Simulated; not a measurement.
# W4Zr2, PBE: a self-consistent calculation at fixed positions

Program: an electronic-structure code (development build), plane waves with its own PAW datasets. The cell is strained, with displaced atoms. It was generated, and needn't be a real material.

## Input

Lengths are in Å, energies in eV and positions fractional. Keys for the starting density, mixing and convergence are left out.

```yaml
crystal:
  lattice:
    - [0.046486, 3.87015, 3.814]
    - [3.869222, 0.020754, 3.839732]
    - [3.826205, 3.852865, 0.063771]
  atoms:
    - { symbol: W, position: [0.585887, 0.67011, 0.655268] }
    - { symbol: W, position: [0.142019, 0.578904, 0.661355] }
    - { symbol: W, position: [0.652675, 0.64177, 0.094389] }
    - { symbol: W, position: [0.640241, 0.143802, 0.579387] }
    - { symbol: Zr, position: [0.946502, 0.980184, 0.036924] }
    - { symbol: Zr, position: [0.259419, 0.207114, 0.259423] }
kpoints:
  mp_grid: { grid: [4, 4, 4], shift: [0.5, 0.5, 0.5] }
magnetization:
  spin_polarized: false
scf:
  occupations: { method: gaussian, width: 0.014 }
  lower_state_search: "off"
hamiltonian:
  pseudopotentials: { kind: paw }
  xc: pbe
basis:
  ecutwfc: 420
```

## Result

- Free energy: -49905.6675 eV per cell, -8317.6112 eV per atom (its zero depends on the PAW datasets)
- Energy extrapolated to zero smearing: -49905.6674 eV per cell
- Valence electrons: 80
- k-points at the start of the run: 32
- Spin: not polarised

Electrons near each atom are the smooth valence density's integral over a sphere (radii in Å: W 1.40, Zr 1.40). The spheres may overlap, only waves up to 11 Å⁻¹ are summed, and the values aren't ionic charges.

| Atom | Electrons |
|---|---|
| W 1 | 12.70 |
| W 2 | 12.69 |
| W 3 | 12.81 |
| W 4 | 12.72 |
| Zr 5 | 10.09 |
| Zr 6 | 10.04 |

Long-wave Fourier components of the smooth valence density, as its integral over the cell times exp(-iG·r), in electrons:

| h k l | d, Å | Re | Im |
|---|---|---|---|
| 1 1 1 | 4.465 | -6.52 | -5.61 |
| 0 1 0 | 4.433 | -3.42 | 6.72 |
| 1 0 0 | 4.393 | -7.29 | 7.94 |
| 0 0 1 | 4.367 | -3.91 | 5.96 |
| 1 0 1 | 3.851 | 5.26 | 1.36 |
| 0 1 1 | 3.824 | -5.97 | -1.49 |
| 1 1 0 | 3.794 | -3.27 | 1.79 |
| 1 2 1 | 2.725 | 10.3 | 7.80 |
| 2 1 1 | 2.716 | 9.45 | 2.41 |
| 1 1 2 | 2.714 | 10.3 | 2.89 |
| 1 -1 0 | 2.712 | 9.59 | 4.56 |
| 0 1 -1 | 2.689 | 9.57 | 10.5 |
| 1 0 -1 | 2.662 | 8.73 | 4.58 |
| 2 1 2 | 2.329 | 7.86 | -13.0 |

This state isn't known to be the ground state.
